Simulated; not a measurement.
# Li16S8, r2SCAN: a self-consistent calculation at fixed positions

Program: an electronic-structure code (development build), plane waves with its own PAW datasets. The cell is strained, with displaced atoms. It was generated, and needn't be a real material.

## Input

Lengths are in Å, energies in eV and positions fractional. Keys for the starting density, mixing and convergence are left out.

```yaml
crystal:
  lattice:
    - [-2.873498, 5.856748, 2.980031]
    - [5.499621, 0.07977, 5.553148]
    - [5.728893, 5.922449, -0.149503]
  atoms:
    - { symbol: Li, position: [0.114967, 0.196965, 0.111622] }
    - { symbol: Li, position: [0.127755, 0.200222, 0.626994] }
    - { symbol: Li, position: [0.138125, 0.684639, 0.102711] }
    - { symbol: Li, position: [0.128231, 0.675296, 0.628048] }
    - { symbol: Li, position: [0.61705, 0.923614, 0.140798] }
    - { symbol: Li, position: [0.624262, 0.921873, 0.636311] }
    - { symbol: Li, position: [0.645074, 0.424243, 0.127794] }
    - { symbol: Li, position: [0.622673, 0.420409, 0.642684] }
    - { symbol: Li, position: [0.368059, 0.558189, 0.39575] }
    - { symbol: Li, position: [0.368246, 0.557483, 0.860123] }
    - { symbol: Li, position: [0.387041, 0.065111, 0.355597] }
    - { symbol: Li, position: [0.374894, 0.058137, 0.893803] }
    - { symbol: Li, position: [0.869196, 0.309534, 0.38241] }
    - { symbol: Li, position: [0.880758, 0.307645, 0.873031] }
    - { symbol: Li, position: [0.877842, 0.819143, 0.366387] }
    - { symbol: Li, position: [0.872586, 0.802545, 0.867864] }
    - { symbol: S, position: [0.018666, 0.991103, 0.99183] }
    - { symbol: S, position: [0.999768, 0.000306, 0.494627] }
    - { symbol: S, position: [0.012888, 0.504848, 0.990887] }
    - { symbol: S, position: [0.992614, 0.512228, 0.494159] }
    - { symbol: S, position: [0.489282, 0.742958, 0.003687] }
    - { symbol: S, position: [0.503736, 0.744714, 0.498658] }
    - { symbol: S, position: [0.502509, 0.266798, 0.991109] }
    - { symbol: S, position: [0.515967, 0.247421, 0.482548] }
kpoints:
  mp_grid: { grid: [3, 3, 3], shift: [0.5, 0.0, 0.0] }
magnetization:
  spin_polarized: false
scf:
  occupations: { method: fermi_dirac }
  lower_state_search: "off"
hamiltonian:
  pseudopotentials: { kind: paw }
  xc: r2scan
basis:
  ecutwfc: 500
```

## Result

- Free energy: -10564.0479 eV per cell, -440.1687 eV per atom (its zero depends on the PAW datasets)
- Energy extrapolated to zero smearing: -10564.0479 eV per cell
- Valence electrons: 96
- k-points at the start of the run: 14
- Spin: not polarised

Electrons near each atom are the smooth valence density's integral over a sphere (radii in Å: Li 1.40, S 1.32). The spheres may overlap, only waves up to 11 Å⁻¹ are summed, and the values aren't ionic charges.

| Atom | Electrons |
|---|---|
| Li 1 | 2.87 |
| Li 2 | 2.75 |
| Li 3 | 2.99 |
| Li 4 | 2.86 |
| Li 5 | 2.74 |
| Li 6 | 2.82 |
| Li 7 | 2.86 |
| Li 8 | 2.86 |
| Li 9 | 2.83 |
| Li 10 | 2.97 |
| Li 11 | 2.81 |
| Li 12 | 2.87 |
| Li 13 | 2.87 |
| Li 14 | 2.78 |
| Li 15 | 2.88 |
| Li 16 | 2.80 |
| S 17 | 5.42 |
| S 18 | 5.40 |
| S 19 | 5.47 |
| S 20 | 5.42 |
| S 21 | 5.41 |
| S 22 | 5.45 |
| S 23 | 5.44 |
| S 24 | 5.41 |

Long-wave Fourier components of the smooth valence density, as its integral over the cell times exp(-iG·r), in electrons:

| h k l | d, Å | Re | Im |
|---|---|---|---|
| 0 0 1 | 6.805 | 0.48 | 0.42 |
| 0 1 1 | 6.788 | -0.57 | -1.28 |
| 0 1 0 | 6.766 | -1.40 | 0.52 |
| 1 0 0 | 6.764 | 0.01 | -0.45 |
| 1 0 1 | 5.869 | 0.82 | -1.51 |
| 1 1 1 | 5.298 | -0.12 | -0.37 |
| 1 -1 0 | 5.183 | -0.95 | -0.25 |
| 1 1 0 | 4.464 | 1.09 | 0.49 |
| 1 -1 -1 | 4.407 | 0.60 | -1.40 |
| 1 0 -1 | 4.157 | -0.24 | -2.86 |
| 1 1 2 | 3.945 | -0.17 | 0.07 |
| 0 1 2 | 3.930 | 0.01 | 0.77 |
| 0 1 -1 | 3.917 | 0.25 | 1.14 |
| 0 2 1 | 3.907 | 0.00 | 1.38 |

This state isn't known to be the ground state.
